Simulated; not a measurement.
# NaO8P2Cs, PBE: a self-consistent calculation at fixed positions

Program: an electronic-structure code (development build), plane waves with its own PAW datasets. The cell is a known structure type with other elements put in, at an estimated volume. It was generated, and needn't be a real material.

## Input

Lengths are in Å, energies in eV and positions fractional. Keys for the starting density, mixing and convergence are left out.

```yaml
crystal:
  lattice:
    - [4.3484, 2.618855, 0.0]
    - [4.3484, -2.618855, 0.0]
    - [0.49573, 0.0, -8.83914]
  atoms:
    - { symbol: Na, position: [0.0, 0.0, 0.5] }
    - { symbol: O, position: [0.7888, 0.7888, 0.5811] }
    - { symbol: O, position: [0.2112, 0.2112, 0.4189] }
    - { symbol: O, position: [0.6787, 0.6787, 0.851] }
    - { symbol: O, position: [0.3213, 0.3213, 0.149] }
    - { symbol: O, position: [0.3119, 0.7859, 0.6478] }
    - { symbol: O, position: [0.2141, 0.6881, 0.3522] }
    - { symbol: O, position: [0.6881, 0.2141, 0.3522] }
    - { symbol: O, position: [0.7859, 0.3119, 0.6478] }
    - { symbol: P, position: [0.6436, 0.6436, 0.6925] }
    - { symbol: P, position: [0.3564, 0.3564, 0.3075] }
    - { symbol: Cs, position: [0.0, 0.0, 0.0] }
kpoints:
  mp_grid: { grid: [4, 4, 2], shift: [0.0, 0.0, 0.5] }
magnetization:
  spin_polarized: false
scf:
  occupations: { method: fermi_dirac, width: 0.0114 }
  lower_state_search: "off"
hamiltonian:
  pseudopotentials: { kind: paw }
  xc: pbe
basis:
  ecutwfc: 420
```

## Result

- Free energy: -13203.5519 eV per cell, -1100.2960 eV per atom (its zero depends on the PAW datasets)
- Energy extrapolated to zero smearing: -13203.5460 eV per cell
- Valence electrons: 76
- k-points at the start of the run: 10
- Spin: not polarised

Electrons near each atom are the smooth valence density's integral over a sphere (radii in Å: Na 1.40, O 0.95, P 1.39, Cs 1.40). The spheres may overlap, only waves up to 11 Å⁻¹ are summed, and the values aren't ionic charges.

| Atom | Electrons |
|---|---|
| Na 1 | 9.95 |
| O 2 | 5.70 |
| O 3 | 5.70 |
| O 4 | 5.87 |
| O 5 | 5.87 |
| O 6 | 5.71 |
| O 7 | 5.71 |
| O 8 | 5.71 |
| O 9 | 5.71 |
| P 10 | 10.00 |
| P 11 | 10.00 |
| Cs 12 | 6.69 |

Long-wave Fourier components of the smooth valence density, as its integral over the cell times exp(-iG·r), in electrons:

| h k l | d, Å | Re | Im |
|---|---|---|---|
| 0 0 1 | 8.839 | -21.1 | 0.00 |
| 0 1 0 | 4.485 | 5.75 | 0.00 |
| 1 0 0 | 4.485 | 5.75 | 0.00 |
| 0 0 2 | 4.420 | 5.11 | 0.00 |
| 1 1 0 | 4.342 | 12.7 | 0.00 |
| 0 1 1 | 4.047 | -22.0 | 0.00 |
| 1 0 1 | 4.047 | -22.0 | 0.00 |
| 1 1 1 | 3.986 | 9.76 | 0.00 |
| 0 1 -1 | 3.954 | 10.7 | 0.00 |
| 1 0 -1 | 3.954 | 10.7 | 0.00 |
| 1 1 -1 | 3.813 | -26.0 | 0.00 |
| 0 1 2 | 3.195 | 16.4 | 0.00 |
| 1 0 2 | 3.195 | 16.4 | 0.00 |
| 1 1 2 | 3.188 | 2.33 | 0.00 |

This state isn't known to be the ground state.
